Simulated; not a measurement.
# BiAgFe2Br6, a composed functional: a self-consistent calculation at fixed positions

Program: an electronic-structure code (development build), plane waves with its own PAW datasets. The cell is a known structure type with other elements put in, at an estimated volume. It was generated, and needn't be a real material.

## Input

Lengths are in Å, energies in eV and positions fractional. Keys for the starting density, mixing and convergence are left out.

```yaml
crystal:
  lattice:
    - [0.0, 5.188687, 5.188687]
    - [5.188687, 0.0, 5.188687]
    - [5.188687, 5.188687, 0.0]
  atoms:
    - { symbol: Bi, position: [0.0, 0.0, 0.0] }
    - { symbol: Ag, position: [0.5, 0.5, 0.5] }
    - { symbol: Fe, position: [0.75, 0.75, 0.75] }
    - { symbol: Fe, position: [0.25, 0.25, 0.25] }
    - { symbol: Br, position: [0.7522, 0.7522, 0.2478] }
    - { symbol: Br, position: [0.2478, 0.2478, 0.7522] }
    - { symbol: Br, position: [0.2478, 0.7522, 0.7522] }
    - { symbol: Br, position: [0.7522, 0.2478, 0.2478] }
    - { symbol: Br, position: [0.7522, 0.2478, 0.7522] }
    - { symbol: Br, position: [0.2478, 0.7522, 0.2478] }
kpoints:
  mp_grid: { grid: [2, 2, 2], shift: [0, 0, 0] }
magnetization:
  spin_polarized: false
scf:
  occupations: { method: fermi_dirac }
hamiltonian:
  pseudopotentials: { kind: paw }
  xc: { preset: r2scan0, exx: 0.315 }
basis:
  ecutwfc: 500
```

## Result

The hybrid ran on the mesh above. Its free energy and density were then corrected to a 3×3×3 mesh, by adding the change that an r2SCAN run showed between the two meshes.

- Free energy: -45714.9868 eV per cell, -4571.4987 eV per atom (its zero depends on the PAW datasets)
- Valence electrons: 108
- k-points at the start of the run: 3
- Spin: not polarised

Electrons near each atom are the smooth valence density's integral over a sphere (radii in Å: Bi 1.40, Ag 1.40, Fe 1.40, Br 1.40). The spheres may overlap, only waves up to 11 Å⁻¹ are summed, and the values aren't ionic charges.

| Atom | Electrons |
|---|---|
| Bi 1 | 13.02 |
| Ag 2 | 18.20 |
| Fe 3 | 14.63 |
| Fe 4 | 14.63 |
| Br 5 | 6.22 |
| Br 6 | 6.22 |
| Br 7 | 6.22 |
| Br 8 | 6.22 |
| Br 9 | 6.22 |
| Br 10 | 6.22 |

Long-wave Fourier components of the smooth valence density, as its integral over the cell times exp(-iG·r), in electrons:

| h k l | d, Å | Re | Im |
|---|---|---|---|
| 0 1 0 | 5.991 | -4.19 | 0.00 |
| 1 0 0 | 5.991 | -4.19 | 0.00 |
| 1 1 1 | 5.991 | -4.19 | 0.00 |
| 0 0 1 | 5.991 | -4.19 | 0.00 |
| 0 1 1 | 5.189 | 10.7 | 0.00 |
| 1 0 1 | 5.189 | 10.7 | 0.00 |
| 1 1 0 | 5.189 | 10.7 | 0.00 |
| 1 -1 0 | 3.669 | 40.8 | 0.00 |
| 1 2 1 | 3.669 | 40.8 | 0.00 |
| 2 1 1 | 3.669 | 40.8 | 0.00 |
| 0 1 -1 | 3.669 | 40.8 | 0.00 |
| 1 0 -1 | 3.669 | 40.8 | 0.00 |
| 1 1 2 | 3.669 | 40.8 | 0.00 |
| 0 2 1 | 3.129 | -4.98 | 0.00 |

This state isn't known to be the ground state.
